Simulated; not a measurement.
# AgO4InY2Cl2, r2SCAN: a self-consistent calculation at fixed positions

Program: an electronic-structure code (development build), plane waves with its own PAW datasets. The cell is a stack of two films. It was generated, and needn't be a real material.

## Input

Lengths are in Å, energies in eV and positions fractional. Keys for the starting density, mixing and convergence are left out.

```yaml
crystal:
  lattice:
    - [3.446781, 0.02115, 0.037984]
    - [-0.824718, -6.623122, 0.05753]
    - [0.078694, -0.075977, 7.401553]
  atoms:
    - { symbol: Ag, position: [0.552355, 0.87173, 0.228244] }
    - { symbol: O, position: [0.72321, 0.198767, 0.267469] }
    - { symbol: O, position: [0.390272, 0.548417, 0.195664] }
    - { symbol: In, position: [0.81399, 0.410885, 0.068423] }
    - { symbol: "Y", position: [0.530713, 0.649455, 0.841222] }
    - { symbol: "Y", position: [0.043493, 0.30577, 0.549173] }
    - { symbol: O, position: [0.034562, 0.478656, 0.841314] }
    - { symbol: O, position: [0.533609, 0.485975, 0.54302] }
    - { symbol: Cl, position: [0.536582, 0.123015, 0.836097] }
    - { symbol: Cl, position: [0.035365, 0.837348, 0.543144] }
kpoints:
  mp_grid: { grid: [5, 3, 3], shift: [0.5, 0.0, 0.0] }
magnetization:
  spin_polarized: false
scf:
  occupations: { method: fermi_dirac, width: 0.0272 }
  lower_state_search: "off"
hamiltonian:
  pseudopotentials: { kind: paw }
  xc: r2scan
basis:
  ecutwfc: 500
```

## Result

- Free energy: -25384.1845 eV per cell, -2538.4185 eV per atom (its zero depends on the PAW datasets)
- Energy extrapolated to zero smearing: -25384.1845 eV per cell
- Valence electrons: 92
- k-points at the start of the run: 23
- Spin: not polarised

Electrons near each atom are the smooth valence density's integral over a sphere (radii in Å: Ag 1.40, O 0.95, In 1.40, Y 1.40, Cl 1.28). The spheres may overlap, only waves up to 11 Å⁻¹ are summed, and the values aren't ionic charges.

| Atom | Electrons |
|---|---|
| Ag 1 | 17.95 |
| O 2 | 5.64 |
| O 3 | 5.62 |
| In 4 | 12.13 |
| Y 5 | 9.24 |
| Y 6 | 9.11 |
| O 7 | 5.97 |
| O 8 | 5.77 |
| Cl 9 | 6.28 |
| Cl 10 | 6.24 |

Long-wave Fourier components of the smooth valence density, as its integral over the cell times exp(-iG·r), in electrons:

| h k l | d, Å | Re | Im |
|---|---|---|---|
| 0 0 1 | 7.399 | 4.88 | -9.42 |
| 0 1 0 | 6.617 | -13.4 | 1.16 |
| 0 1 1 | 4.983 | -1.22 | -9.14 |
| 0 1 -1 | 4.883 | -11.7 | 12.7 |
| 0 0 2 | 3.700 | -10.3 | -7.05 |
| 1 0 0 | 3.417 | -14.6 | 13.4 |
| 0 2 0 | 3.308 | 4.66 | 15.0 |
| 0 1 2 | 3.258 | -14.7 | -7.49 |
| 1 -1 0 | 3.211 | -12.3 | 16.1 |
| 0 1 -2 | 3.201 | -11.8 | -14.1 |
| 1 0 1 | 3.131 | 2.05 | 19.9 |
| 1 0 -1 | 3.074 | -14.7 | -5.38 |
| 0 2 1 | 3.044 | 21.9 | -2.47 |
| 0 2 -1 | 2.998 | -7.03 | -5.15 |

This state isn't known to be the ground state.
